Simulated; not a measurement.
# SrHfO3, r2SCAN: a self-consistent calculation at fixed positions

Program: an electronic-structure code (development build), plane waves with its own PAW datasets. The cell matches entry 1010425 of the Crystallography Open Database, at 0.984 times its volume per atom.

## Input

Lengths are in Å, energies in eV and positions fractional. Keys for the starting density, mixing and convergence are left out.

```yaml
crystal:
  lattice:
    - [4.04678057, 0.0, 0.0]
    - [0.0, 4.04678057, 0.0]
    - [0.0, 0.0, 4.04678057]
  atoms:
    - { symbol: Sr, position: [0.0, 0.0, 0.0] }
    - { symbol: Hf, position: [0.5, 0.5, 0.5] }
    - { symbol: O, position: [0.5, 0.5, 0.0] }
    - { symbol: O, position: [0.0, 0.5, 0.5] }
    - { symbol: O, position: [0.5, 0.0, 0.5] }
kpoints:
  mp_grid: { grid: [5, 5, 5], shift: [0.0, 0.0, 0.0] }
magnetization:
  spin_polarized: false
scf:
  occupations: { method: fermi_dirac }
  lower_state_search: "off"
hamiltonian:
  pseudopotentials: { kind: paw }
  xc: r2scan
basis:
  ecutwfc: 500
```

## Result

- Free energy: -21004.0881 eV per cell, -4200.8176 eV per atom (its zero depends on the PAW datasets)
- Energy extrapolated to zero smearing: -21004.0881 eV per cell
- Valence electrons: 54
- k-points at the start of the run: 10
- Spin: not polarised

Electrons near each atom are the smooth valence density's integral over a sphere (radii in Å: Sr 1.40, Hf 1.40, O 0.95). The spheres may overlap, only waves up to 11 Å⁻¹ are summed, and the values aren't ionic charges.

| Atom | Electrons |
|---|---|
| Sr 1 | 7.99 |
| Hf 2 | 24.80 |
| O 3 | 5.84 |
| O 4 | 5.84 |
| O 5 | 5.84 |

Long-wave Fourier components of the smooth valence density, as its integral over the cell times exp(-iG·r), in electrons:

| h k l | d, Å | Re | Im |
|---|---|---|---|
| 0 0 1 | 4.047 | -19.4 | 0.00 |
| 0 1 0 | 4.047 | -19.4 | 0.00 |
| 1 0 0 | 4.047 | -19.4 | 0.00 |
| 0 1 1 | 2.861 | 16.8 | 0.00 |
| 0 1 -1 | 2.861 | 16.8 | 0.00 |
| 1 0 1 | 2.861 | 16.8 | 0.00 |
| 1 0 -1 | 2.861 | 16.8 | 0.00 |
| 1 1 0 | 2.861 | 16.8 | 0.00 |
| 1 -1 0 | 2.861 | 16.8 | 0.00 |
| 1 1 1 | 2.336 | 0.03 | 0.00 |
| 1 1 -1 | 2.336 | 0.03 | 0.00 |
| 1 -1 1 | 2.336 | 0.03 | 0.00 |
| 1 -1 -1 | 2.336 | 0.03 | 0.00 |
| 0 0 2 | 2.023 | 24.2 | 0.00 |

This state isn't known to be the ground state.
